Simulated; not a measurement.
# Sr4N8Pb2, PBE: a self-consistent calculation at fixed positions

Program: an electronic-structure code (development build), plane waves with its own PAW datasets. The cell is a slab in vacuum. It was generated, and needn't be a real material.

## Input

Lengths are in Å, energies in eV and positions fractional. Keys for the starting density, mixing and convergence are left out.

```yaml
crystal:
  lattice:
    - [3.505352, 0.0, 0.0]
    - [-0.037495, 6.136301, 0.0]
    - [0.0, 0.0, 23.76891578]
  atoms:
    - { symbol: Sr, position: [0.495528, 0.08335, 0.31937024] }
    - { symbol: Sr, position: [0.510875, 0.920054, 0.46808198] }
    - { symbol: Sr, position: [0.538751, 0.569384, 0.68510129] }
    - { symbol: Sr, position: [0.528602, 0.407471, 0.52970001] }
    - { symbol: "N", position: [0.980919, 0.350163, 0.31309785] }
    - { symbol: "N", position: [0.020975, 0.648855, 0.47544696] }
    - { symbol: "N", position: [0.031016, 0.831512, 0.68690216] }
    - { symbol: "N", position: [0.044978, 0.144353, 0.52809619] }
    - { symbol: "N", position: [0.520794, 0.203436, 0.63099025] }
    - { symbol: "N", position: [0.519822, 0.779997, 0.58667699] }
    - { symbol: "N", position: [0.466438, 0.717827, 0.36921123] }
    - { symbol: "N", position: [0.522488, 0.259827, 0.41531736] }
    - { symbol: Pb, position: [0.020407, 0.988013, 0.60956098] }
    - { symbol: Pb, position: [0.003414, 0.504721, 0.39397418] }
kpoints:
  mp_grid: { grid: [5, 3, 1], shift: [0.5, 0.5, 0.0] }
magnetization:
  spin_polarized: false
scf:
  occupations: { method: fermi_dirac }
hamiltonian:
  pseudopotentials: { kind: paw }
  xc: pbe
basis:
  ecutwfc: 420
efield:
  axis: 3
  dipole_correction: true
```

## Result

- Free energy: -41047.1844 eV per cell, -2931.9417 eV per atom (its zero depends on the PAW datasets)
- Energy extrapolated to zero smearing: -41046.7868 eV per cell
- Valence electrons: 108
- k-points at the start of the run: 8
- Spin: not polarised

Electrons near each atom are the smooth valence density's integral over a sphere (radii in Å: Sr 1.40, N 1.02, Pb 1.40). The spheres may overlap, only waves up to 11 Å⁻¹ are summed, and the values aren't ionic charges.

| Atom | Electrons |
|---|---|
| Sr 1 | 8.22 |
| Sr 2 | 8.28 |
| Sr 3 | 8.21 |
| Sr 4 | 8.26 |
| N 5 | 4.59 |
| N 6 | 4.69 |
| N 7 | 4.66 |
| N 8 | 4.69 |
| N 9 | 4.59 |
| N 10 | 4.61 |
| N 11 | 4.61 |
| N 12 | 4.60 |
| Pb 13 | 12.38 |
| Pb 14 | 12.29 |

Long-wave Fourier components of the smooth valence density, as its integral over the cell times exp(-iG·r), in electrons:

| h k l | d, Å | Re | Im |
|---|---|---|---|
| 0 0 1 | 23.769 | -78.0 | 0.38 |
| 0 0 2 | 11.884 | 17.0 | 0.19 |
| 0 0 3 | 7.923 | 21.6 | -1.13 |
| 0 1 0 | 6.136 | 0.63 | 0.50 |
| 0 0 4 | 5.942 | -18.5 | 1.22 |
| 0 1 1 | 5.941 | -10.4 | 7.21 |
| 0 1 -1 | 5.941 | 8.72 | -7.70 |
| 0 1 2 | 5.452 | 5.83 | -15.7 |
| 0 1 -2 | 5.452 | -4.22 | 15.1 |
| 0 1 3 | 4.851 | 8.71 | 19.4 |
| 0 1 -3 | 4.851 | -8.04 | -18.0 |
| 0 0 5 | 4.754 | -1.23 | -0.49 |
| 0 1 4 | 4.269 | -15.4 | -11.8 |
| 0 1 -4 | 4.269 | 12.0 | 9.93 |

This state isn't known to be the ground state.
